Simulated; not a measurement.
# Ge2Cd2Ba, PBE: a self-consistent calculation at fixed positions

Program: an electronic-structure code (development build), plane waves with its own PAW datasets. The cell is strained, with displaced atoms. It was generated, and needn't be a real material.

## Input

Lengths are in Å, energies in eV and positions fractional. Keys for the starting density, mixing and convergence are left out.

```yaml
crystal:
  lattice:
    - [0.05994, 4.661384, -0.071184]
    - [4.760499, 0.05994, 0.025957]
    - [2.378481, 2.447701, -5.944132]
  atoms:
    - { symbol: Ge, position: [0.396283, 0.42828, 0.193621] }
    - { symbol: Ge, position: [0.627803, 0.578913, 0.767793] }
    - { symbol: Cd, position: [0.744698, 0.246411, 0.476196] }
    - { symbol: Cd, position: [0.277769, 0.787995, 0.493522] }
    - { symbol: Ba, position: [0.081572, 0.929901, 0.024143] }
kpoints:
  mp_grid: { grid: [4, 4, 3], shift: [0.5, 0.0, 0.0] }
magnetization:
  spin_polarized: false
scf:
  occupations: { method: cold, width: 0.2468 }
  lower_state_search: "off"
hamiltonian:
  pseudopotentials: { kind: paw }
  xc: pbe
basis:
  ecutwfc: 420
```

## Result

- Free energy: -31049.6610 eV per cell, -6209.9322 eV per atom (its zero depends on the PAW datasets)
- Energy extrapolated to zero smearing: -31049.6655 eV per cell
- Valence electrons: 78
- k-points at the start of the run: 24
- Spin: not polarised

Electrons near each atom are the smooth valence density's integral over a sphere (radii in Å: Ge 1.40, Cd 1.40, Ba 1.40). The spheres may overlap, only waves up to 11 Å⁻¹ are summed, and the values aren't ionic charges.

| Atom | Electrons |
|---|---|
| Ge 1 | 12.91 |
| Ge 2 | 12.85 |
| Cd 3 | 18.71 |
| Cd 4 | 18.71 |
| Ba 5 | 7.40 |

Long-wave Fourier components of the smooth valence density, as its integral over the cell times exp(-iG·r), in electrons:

| h k l | d, Å | Re | Im |
|---|---|---|---|
| 0 0 1 | 5.919 | -22.5 | -3.78 |
| 0 1 0 | 4.433 | -11.2 | 2.50 |
| 0 1 1 | 4.398 | -15.4 | 0.25 |
| 1 0 1 | 4.380 | -9.26 | -4.29 |
| 1 0 0 | 4.291 | -15.5 | -1.24 |
| 1 1 1 | 3.373 | -3.23 | 1.86 |
| 1 -1 0 | 3.287 | -6.64 | -5.29 |
| 1 0 2 | 3.057 | 3.85 | -2.06 |
| 0 1 -1 | 3.055 | 5.52 | 1.72 |
| 0 1 2 | 3.021 | 21.1 | 3.53 |
| 1 0 -1 | 2.967 | 13.4 | -3.21 |
| 0 0 2 | 2.960 | 12.4 | -0.15 |
| 1 1 2 | 2.948 | 29.9 | -0.66 |
| 1 1 0 | 2.913 | 35.3 | -5.45 |

This state isn't known to be the ground state.
